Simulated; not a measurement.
# Cd2, a composed functional: a self-consistent calculation at fixed positions

Program: an electronic-structure code (development build), plane waves with its own PAW datasets. The cell is a known structure type with other elements put in, at an estimated volume. It was generated, and needn't be a real material.

## Input

Lengths are in Å, energies in eV and positions fractional. Keys for the starting density, mixing and convergence are left out.

```yaml
crystal:
  lattice:
    - [1.85386146, 3.19845607, 0.01089426]
    - [-1.87167668, 3.20874151, 0.00980693]
    - [0.0017658, 0.01940594, 6.03052124]
  atoms:
    - { symbol: Cd, position: [0.385268, 0.126578, 0.180523] }
    - { symbol: Cd, position: [0.625153, 0.723408, 0.839916] }
kpoints:
  mp_grid: { grid: [6, 6, 3], shift: [0.0, 0.0, 0.5] }
magnetization:
  spin_polarized: false
scf:
  occupations: { method: fermi_dirac }
  lower_state_search: "off"
hamiltonian:
  pseudopotentials: { kind: paw }
  xc: { exchange: r2scan, correlation: pbe }
basis:
  ecutwfc: 500
```

## Result

- Free energy: -16533.9375 eV per cell, -8266.9688 eV per atom (its zero depends on the PAW datasets)
- Energy extrapolated to zero smearing: -16533.9205 eV per cell
- Valence electrons: 40
- k-points at the start of the run: 56
- Spin: not polarised

Electrons near each atom are the smooth valence density's integral over a sphere (radii in Å: Cd 1.40). The spheres may overlap, only waves up to 11 Å⁻¹ are summed, and the values aren't ionic charges.

| Atom | Electrons |
|---|---|
| Cd 1 | 18.68 |
| Cd 2 | 18.68 |

Long-wave Fourier components of the smooth valence density, as its integral over the cell times exp(-iG·r), in electrons:

| h k l | d, Å | Re | Im |
|---|---|---|---|
| 0 0 1 | 6.030 | 17.1 | -1.10 |
| 0 1 0 | 3.228 | 7.52 | 3.83 |
| 1 0 0 | 3.213 | -20.5 | 0.67 |
| 1 1 0 | 3.204 | -22.1 | -10.4 |
| 0 0 2 | 3.015 | -14.3 | 1.85 |
| 0 1 1 | 2.849 | -16.4 | -7.08 |
| 0 1 -1 | 2.843 | 21.8 | 13.0 |
| 1 0 1 | 2.840 | -24.5 | 2.38 |
| 1 1 1 | 2.837 | 0.20 | 0.08 |
| 1 0 -1 | 2.831 | 6.35 | 0.20 |
| 1 1 -1 | 2.822 | -19.2 | -10.6 |
| 0 1 2 | 2.207 | -18.9 | -6.74 |
| 1 0 2 | 2.203 | -3.80 | 0.62 |
| 1 1 2 | 2.203 | 17.4 | 5.58 |

This state isn't known to be the ground state.
